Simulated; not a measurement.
# IrBaHg3, PBE0: a self-consistent calculation at fixed positions

Program: an electronic-structure code (development build), plane waves with its own PAW datasets. The cell is a known structure type with other elements put in, at an estimated volume. It was generated, and needn't be a real material.

## Input

Lengths are in Å, energies in eV and positions fractional. Keys for the starting density, mixing and convergence are left out.

```yaml
crystal:
  lattice:
    - [4.903709, 0.0, 0.0]
    - [0.0, 4.903709, 0.0]
    - [0.0, 0.0, 4.903709]
  atoms:
    - { symbol: Ir, position: [0.0, 0.0, 0.0] }
    - { symbol: Ba, position: [0.5, 0.5, 0.5] }
    - { symbol: Hg, position: [0.5, 0.0, 0.0] }
    - { symbol: Hg, position: [0.0, 0.5, 0.0] }
    - { symbol: Hg, position: [0.0, 0.0, 0.5] }
kpoints:
  mp_grid: { grid: [2, 2, 2], shift: [0, 0, 0] }
magnetization:
  spin_polarized: false
scf:
  occupations: { method: fermi_dirac }
hamiltonian:
  pseudopotentials: { kind: paw }
  xc: pbe0
basis:
  ecutwfc: 420
```

## Result

The hybrid ran on the mesh above. Its free energy and density were then corrected to a 4×4×4 mesh, by adding the change that a PBE run showed between the two meshes.

- Free energy: -59328.6778 eV per cell, -11865.7356 eV per atom (its zero depends on the PAW datasets)
- Valence electrons: 87
- k-points at the start of the run: 4
- Spin: not polarised

Electrons near each atom are the smooth valence density's integral over a sphere (radii in Å: Ir 1.40, Ba 1.40, Hg 1.40). The spheres may overlap, only waves up to 11 Å⁻¹ are summed, and the values aren't ionic charges.

| Atom | Electrons |
|---|---|
| Ir 1 | 16.62 |
| Ba 2 | 7.35 |
| Hg 3 | 18.94 |
| Hg 4 | 18.94 |
| Hg 5 | 18.94 |

Long-wave Fourier components of the smooth valence density, as its integral over the cell times exp(-iG·r), in electrons:

| h k l | d, Å | Re | Im |
|---|---|---|---|
| 0 0 1 | 4.904 | 24.2 | 0.00 |
| 0 1 0 | 4.904 | 24.2 | 0.00 |
| 1 0 0 | 4.904 | 24.2 | 0.00 |
| 0 1 1 | 3.467 | 1.71 | 0.00 |
| 0 1 -1 | 3.467 | 1.71 | 0.00 |
| 1 0 1 | 3.467 | 1.71 | 0.00 |
| 1 0 -1 | 3.467 | 1.71 | 0.00 |
| 1 1 0 | 3.467 | 1.71 | 0.00 |
| 1 -1 0 | 3.467 | 1.71 | 0.00 |
| 1 1 1 | 2.831 | -29.4 | 0.00 |
| 1 1 -1 | 2.831 | -29.4 | 0.00 |
| 1 -1 1 | 2.831 | -29.4 | 0.00 |
| 1 -1 -1 | 2.831 | -29.4 | 0.00 |
| 0 0 2 | 2.452 | 40.5 | 0.00 |

This state isn't known to be the ground state.
